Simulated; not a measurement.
# O4AuK2Na4, r2SCAN: a self-consistent calculation at fixed positions

Program: an electronic-structure code (development build), plane waves with its own PAW datasets. The cell is a crystal's, with a point defect. It was generated, and needn't be a real material.

## Input

Lengths are in Å, energies in eV and positions fractional. Keys for the starting density, mixing and convergence are left out.

```yaml
crystal:
  lattice:
    - [10.155997, 0.170196, 0.07168]
    - [0.090807, 5.660467, 0.087741]
    - [0.027956, 0.064139, 3.966504]
  atoms:
    - { symbol: O, position: [0.146385, 0.751775, 0.994572] }
    - { symbol: O, position: [0.857957, 0.240311, 0.009136] }
    - { symbol: O, position: [0.643822, 0.757674, 0.488411] }
    - { symbol: O, position: [0.353061, 0.248233, 0.509569] }
    - { symbol: Au, position: [0.999792, 0.99245, 0.009142] }
    - { symbol: K, position: [0.999321, 0.492428, 0.503289] }
    - { symbol: K, position: [0.504037, 0.99189, 0.999927] }
    - { symbol: Na, position: [0.259722, 0.403107, 0.004774] }
    - { symbol: Na, position: [0.732705, 0.602392, 0.025061] }
    - { symbol: Na, position: [0.772963, 0.097569, 0.494833] }
    - { symbol: Na, position: [0.232098, 0.896376, 0.491921] }
kpoints:
  mp_grid: { grid: [2, 3, 5], shift: [0.5, 0.5, 0.0] }
magnetization:
  spin_polarized: false
scf:
  occupations: { method: fermi_dirac, width: 0.0767 }
  lower_state_search: "off"
hamiltonian:
  pseudopotentials: { kind: paw }
  xc: r2scan
total_charge: -1
basis:
  ecutwfc: 500
```

## Result

- Free energy: -24474.8847 eV per cell, -2224.9895 eV per atom (its zero depends on the PAW datasets)
- Energy extrapolated to zero smearing: -24474.8847 eV per cell
- Valence electrons: 98
- k-points at the start of the run: 15
- Spin: not polarised

Electrons near each atom are the smooth valence density's integral over a sphere (radii in Å: O 0.95, Au 1.40, K 1.40, Na 1.40). The spheres may overlap, only waves up to 11 Å⁻¹ are summed, and the values aren't ionic charges.

| Atom | Electrons |
|---|---|
| O 1 | 5.67 |
| O 2 | 5.67 |
| O 3 | 5.54 |
| O 4 | 5.52 |
| Au 5 | 18.15 |
| K 6 | 7.87 |
| K 7 | 7.88 |
| Na 8 | 8.41 |
| Na 9 | 8.40 |
| Na 10 | 8.43 |
| Na 11 | 8.41 |

Long-wave Fourier components of the smooth valence density, as its integral over the cell times exp(-iG·r), in electrons:

| h k l | d, Å | Re | Im |
|---|---|---|---|
| 1 0 0 | 10.151 | 18.8 | 0.01 |
| 0 1 0 | 5.656 | 17.1 | 1.27 |
| 2 0 0 | 5.076 | -6.31 | -0.48 |
| 1 1 0 | 5.011 | 4.15 | 0.42 |
| 1 -1 0 | 4.874 | 5.01 | 1.36 |
| 0 0 1 | 3.965 | 13.7 | -2.86 |
| 2 1 0 | 3.840 | 38.4 | 0.86 |
| 2 -1 0 | 3.718 | -10.2 | 0.48 |
| 1 0 1 | 3.710 | 13.2 | -0.63 |
| 1 0 -1 | 3.676 | 9.78 | 0.67 |
| 3 0 0 | 3.384 | 11.3 | 1.70 |
| 0 1 1 | 3.295 | 2.14 | 0.78 |
| 0 1 -1 | 3.200 | 0.11 | 1.34 |
| 1 1 1 | 3.162 | 9.73 | 0.16 |

This state isn't known to be the ground state.
